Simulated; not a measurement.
# V4As4, a composed functional: a self-consistent calculation at fixed positions

Program: an electronic-structure code (development build), plane waves with its own PAW datasets. The cell is a slab in vacuum. It was generated, and needn't be a real material.

## Input

Lengths are in Å, energies in eV and positions fractional. Keys for the starting density, mixing and convergence are left out.

```yaml
crystal:
  lattice:
    - [3.745306, 0.0, 0.0]
    - [0.031552, -5.330013, 0.0]
    - [0.0, 0.0, 15.189525]
  atoms:
    - { symbol: V, position: [0.250733, 0.732804, 0.060736] }
    - { symbol: V, position: [0.745636, 0.239369, 0.180463] }
    - { symbol: V, position: [0.238676, 0.737701, 0.307207] }
    - { symbol: V, position: [0.744571, 0.239699, 0.437604] }
    - { symbol: As, position: [0.24655, 0.246676, 0.059914] }
    - { symbol: As, position: [0.748635, 0.766607, 0.188289] }
    - { symbol: As, position: [0.218437, 0.249038, 0.310961] }
    - { symbol: As, position: [0.738627, 0.748441, 0.434339] }
kpoints:
  mp_grid: { grid: [5, 4, 1], shift: [0.5, 0.0, 0.0] }
magnetization:
  spin_polarized: false
scf:
  occupations: { method: fermi_dirac, width: 0.0752 }
  lower_state_search: "off"
hamiltonian:
  pseudopotentials: { kind: paw }
  xc: { exchange: r2scan, correlation: pbe }
basis:
  ecutwfc: 500
```

## Result

- Free energy: -31118.8793 eV per cell, -3889.8599 eV per atom (its zero depends on the PAW datasets)
- Energy extrapolated to zero smearing: -31118.7535 eV per cell
- Valence electrons: 112
- k-points at the start of the run: 11
- Spin: not polarised

Electrons near each atom are the smooth valence density's integral over a sphere (radii in Å: V 1.40, As 1.40). The spheres may overlap, only waves up to 11 Å⁻¹ are summed, and the values aren't ionic charges.

| Atom | Electrons |
|---|---|
| V 1 | 11.66 |
| V 2 | 11.87 |
| V 3 | 11.87 |
| V 4 | 11.66 |
| As 5 | 14.08 |
| As 6 | 14.26 |
| As 7 | 14.19 |
| As 8 | 14.03 |

Long-wave Fourier components of the smooth valence density, as its integral over the cell times exp(-iG·r), in electrons:

| h k l | d, Å | Re | Im |
|---|---|---|---|
| 0 0 1 | 15.190 | 1.23 | -71.6 |
| 0 0 2 | 7.595 | 0.06 | -0.49 |
| 0 1 0 | 5.330 | 0.99 | -0.11 |
| 0 0 3 | 5.063 | 0.61 | -25.5 |
| 0 1 1 | 5.029 | 0.27 | -3.94 |
| 0 1 -1 | 5.029 | -0.82 | -1.81 |
| 0 1 2 | 4.363 | -1.58 | -2.41 |
| 0 1 -2 | 4.363 | -0.49 | -0.60 |
| 0 0 4 | 3.797 | 0.28 | -0.09 |
| 1 0 0 | 3.745 | 1.66 | 0.22 |
| 0 1 3 | 3.671 | -4.35 | -4.16 |
| 0 1 -3 | 3.671 | -1.25 | -5.32 |
| 1 0 1 | 3.636 | 0.39 | -24.3 |
| 1 0 -1 | 3.636 | -0.38 | -20.3 |

This state isn't known to be the ground state.
